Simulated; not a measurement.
# Pb2Sb2O4Cl2, PBE: a self-consistent calculation at fixed positions

Program: an electronic-structure code (development build), plane waves with its own PAW datasets. The cell matches entry 9010005 of the Crystallography Open Database, at 1.029 times its volume per atom.

## Input

Lengths are in Å, energies in eV and positions fractional. Keys for the starting density, mixing and convergence are left out.

```yaml
crystal:
  lattice:
    - [5.655833, 0.0, 0.0]
    - [2.827916, -6.180231, 0.0]
    - [0.0, 0.0, -5.499371]
  atoms:
    - { symbol: Pb, position: [0.3812, 0.2376, 0.75] }
    - { symbol: Pb, position: [0.6188, 0.7624, 0.25] }
    - { symbol: Sb, position: [0.0795, 0.841, 0.75] }
    - { symbol: Sb, position: [0.9205, 0.159, 0.25] }
    - { symbol: O, position: [0.2183, 0.0, 0.0] }
    - { symbol: O, position: [0.7817, 0.0, 0.5] }
    - { symbol: O, position: [0.7817, 0.0, 0.0] }
    - { symbol: O, position: [0.2183, 0.0, 0.5] }
    - { symbol: Cl, position: [0.7458, 0.5084, 0.75] }
    - { symbol: Cl, position: [0.2542, 0.4916, 0.25] }
kpoints:
  mp_grid: { grid: [4, 3, 4], shift: [0.5, 0.0, 0.0] }
magnetization:
  spin_polarized: false
scf:
  occupations: { method: fermi_dirac, width: 0.0265 }
  lower_state_search: "off"
hamiltonian:
  pseudopotentials: { kind: paw }
  xc: pbe
basis:
  ecutwfc: 420
```

## Result

- Free energy: -41213.3839 eV per cell, -4121.3384 eV per atom (its zero depends on the PAW datasets)
- Energy extrapolated to zero smearing: -41213.3839 eV per cell
- Valence electrons: 96
- k-points at the start of the run: 18
- Spin: not polarised

Electrons near each atom are the smooth valence density's integral over a sphere (radii in Å: Pb 1.40, Sb 1.40, O 0.95, Cl 1.28). The spheres may overlap, only waves up to 11 Å⁻¹ are summed, and the values aren't ionic charges.

| Atom | Electrons |
|---|---|
| Pb 1 | 11.76 |
| Pb 2 | 11.76 |
| Sb 3 | 13.23 |
| Sb 4 | 13.23 |
| O 5 | 5.69 |
| O 6 | 5.69 |
| O 7 | 5.69 |
| O 8 | 5.69 |
| Cl 9 | 6.18 |
| Cl 10 | 6.18 |

Long-wave Fourier components of the smooth valence density, as its integral over the cell times exp(-iG·r), in electrons:

| h k l | d, Å | Re | Im |
|---|---|---|---|
| 0 1 0 | 6.180 | 26.1 | 0.00 |
| 1 0 0 | 5.143 | 9.18 | 0.00 |
| 1 1 0 | 5.143 | 9.18 | 0.00 |
| 0 1 1 | 4.108 | 0.37 | 0.00 |
| 0 1 -1 | 4.108 | -0.37 | 0.00 |
| 1 0 1 | 3.756 | 13.1 | 0.00 |
| 1 0 -1 | 3.756 | -13.1 | 0.00 |
| 1 1 1 | 3.756 | -13.1 | 0.00 |
| 1 1 -1 | 3.756 | 13.1 | 0.00 |
| 1 2 0 | 3.330 | 15.7 | 0.00 |
| 1 -1 0 | 3.330 | 15.7 | 0.00 |
| 0 2 0 | 3.090 | 2.90 | 0.00 |
| 1 2 1 | 2.849 | -34.4 | 0.00 |
| 1 2 -1 | 2.849 | 34.4 | 0.00 |

This state isn't known to be the ground state.
